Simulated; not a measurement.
# F6ReK2, LDA with spin-orbit coupling: a self-consistent calculation at fixed positions

Program: an electronic-structure code (development build), plane waves with its own PAW datasets. The cell is strained, with displaced atoms. It was generated, and needn't be a real material.

## Input

Lengths are in Å, energies in eV and positions fractional. Keys for the starting density, mixing and convergence are left out.

```yaml
crystal:
  lattice:
    - [2.861598, 5.008383, -0.064129]
    - [-2.782762, 4.962866, -0.197911]
    - [0.104928, -0.118658, 4.435863]
  atoms:
    - { symbol: F, position: [0.144947, 0.712625, 0.73179] }
    - { symbol: F, position: [0.192605, 0.135454, 0.788372] }
    - { symbol: F, position: [0.67724, 0.151828, 0.784285] }
    - { symbol: F, position: [0.899673, 0.278246, 0.245922] }
    - { symbol: F, position: [0.291717, 0.890701, 0.188414] }
    - { symbol: F, position: [0.819117, 0.851148, 0.255699] }
    - { symbol: Re, position: [0.016794, 0.989292, 0.021896] }
    - { symbol: K, position: [0.294391, 0.374295, 0.323697] }
    - { symbol: K, position: [0.672894, 0.673949, 0.697441] }
kpoints:
  mp_grid: { grid: [4, 4, 4], shift: [0.5, 0.5, 0.0] }
magnetization:
  noncollinear: true
  spin_orbit: true
scf:
  occupations: { method: fermi_dirac }
hamiltonian:
  pseudopotentials: { kind: paw_fr }
  xc: lda
basis:
  ecutwfc: 420
```

## Result

- Free energy: -18388.9089 eV per cell, -2043.2121 eV per atom (its zero depends on the PAW datasets)
- Energy extrapolated to zero smearing: -18388.8142 eV per cell
- Valence electrons: 75
- k-points at the start of the run: 32
- Spin: spinor wavefunctions, with every site's spin moment under 0.01 μB

Electrons near each atom are the smooth valence density's integral over a sphere (radii in Å: F 0.96, Re 1.40, K 1.40). The spheres may overlap, only waves up to 11 Å⁻¹ are summed, and the values aren't ionic charges.

| Atom | Electrons |
|---|---|
| F 1 | 6.83 |
| F 2 | 6.74 |
| F 3 | 6.71 |
| F 4 | 6.95 |
| F 5 | 7.12 |
| F 6 | 6.70 |
| Re 7 | 16.57 |
| K 8 | 7.87 |
| K 9 | 7.84 |

Long-wave Fourier components of the smooth valence density, as the integral over the cell of the density times exp(-iG·r), in electrons:

| h k l | d, Å | Re | Im |
|---|---|---|---|
| 1 1 0 | 4.980 | 10.5 | -0.89 |
| 1 0 0 | 4.945 | 16.0 | -3.57 |
| 0 1 0 | 4.870 | 17.6 | 1.01 |
| 0 0 1 | 4.427 | 10.1 | -0.89 |
| 1 1 -1 | 3.401 | 12.5 | -3.89 |
| 0 1 -1 | 3.392 | 17.2 | 0.14 |
| 1 0 1 | 3.324 | 8.04 | -7.03 |
| 1 0 -1 | 3.273 | 10.4 | 2.99 |
| 1 1 1 | 3.224 | 10.5 | -3.89 |
| 0 1 1 | 3.171 | 12.0 | -1.85 |
| 2 1 0 | 2.884 | 6.18 | -3.52 |
| 1 2 0 | 2.839 | 6.66 | -3.05 |
| 1 -1 0 | 2.820 | 8.37 | -0.58 |
| 2 2 0 | 2.490 | -12.3 | 1.14 |

A later search on this cell and these settings reached a lower state, so the state above isn't the ground state.
